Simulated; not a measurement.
# CoS4Mo2, a composed functional: a self-consistent calculation at fixed positions

Program: an electronic-structure code (development build), plane waves with its own PAW datasets. The cell is strained, with displaced atoms. It was generated, and needn't be a real material.

## Input

Lengths are in Å, energies in eV and positions fractional. Keys for the starting density, mixing and convergence are left out.

```yaml
crystal:
  lattice:
    - [0.050022, 3.180953, -0.005417]
    - [3.551786, -1.542612, 5.18723]
    - [2.804914, 0.05205, -5.216767]
  atoms:
    - { symbol: Co, position: [0.982769, 0.994001, 0.994744] }
    - { symbol: S, position: [0.341238, 0.722048, 0.038403] }
    - { symbol: S, position: [0.64084, 0.264994, 0.965151] }
    - { symbol: S, position: [0.100089, 0.22773, 0.464989] }
    - { symbol: S, position: [0.911327, 0.810267, 0.568659] }
    - { symbol: Mo, position: [0.245489, 0.503783, 0.294128] }
    - { symbol: Mo, position: [0.775794, 0.486138, 0.697492] }
kpoints:
  mp_grid: { grid: [4, 2, 2], shift: [0, 0, 0] }
magnetization:
  spin_polarized: false
scf:
  occupations: { method: fermi_dirac, width: 0.0127 }
hamiltonian:
  pseudopotentials: { kind: paw }
  xc:
    exchange: pbe
    correlation: pbe
    exx: [{ coeff: 0.349, omega: 0.498 }, { coeff: 0.044 }]
basis:
  ecutwfc: 420
```

## Result

The hybrid ran on the mesh above. Its free energy and density were then corrected to a 6×3×4 mesh, by adding the change that a PBE run showed between the two meshes.

- Free energy: -18655.2670 eV per cell, -2665.0381 eV per atom (its zero depends on the PAW datasets)
- Valence electrons: 69
- k-points at the start of the run: 12
- Spin: not polarised

Electrons near each atom are the smooth valence density's integral over a sphere (radii in Å: Co 1.39, S 1.32, Mo 1.40). The spheres may overlap, only waves up to 11 Å⁻¹ are summed, and the values aren't ionic charges.

| Atom | Electrons |
|---|---|
| Co 1 | 16.86 |
| S 2 | 5.60 |
| S 3 | 5.62 |
| S 4 | 5.86 |
| S 5 | 5.54 |
| Mo 6 | 12.90 |
| Mo 7 | 13.13 |

Long-wave Fourier components of the smooth valence density, as its integral over the cell times exp(-iG·r), in electrons:

| h k l | d, Å | Re | Im |
|---|---|---|---|
| 0 1 0 | 5.604 | -6.50 | -0.47 |
| 0 0 1 | 5.270 | 8.68 | 1.13 |
| 0 1 -1 | 5.202 | 18.1 | -0.07 |
| 0 1 1 | 3.182 | 16.1 | 1.98 |
| 0 2 -1 | 3.138 | 10.3 | -0.79 |
| 1 0 0 | 3.080 | 15.5 | 0.94 |
| 1 -1 0 | 3.038 | 10.4 | 1.41 |
| 0 1 -2 | 2.961 | 20.6 | -1.03 |
| 1 -1 1 | 2.822 | 21.5 | 0.27 |
| 0 2 0 | 2.802 | 17.9 | 2.47 |
| 1 0 -1 | 2.781 | 20.6 | -0.63 |
| 0 0 2 | 2.635 | 7.70 | -0.55 |
| 0 2 -2 | 2.601 | -6.46 | -0.23 |
| 1 0 1 | 2.552 | -7.40 | 2.52 |

This state isn't known to be the ground state.
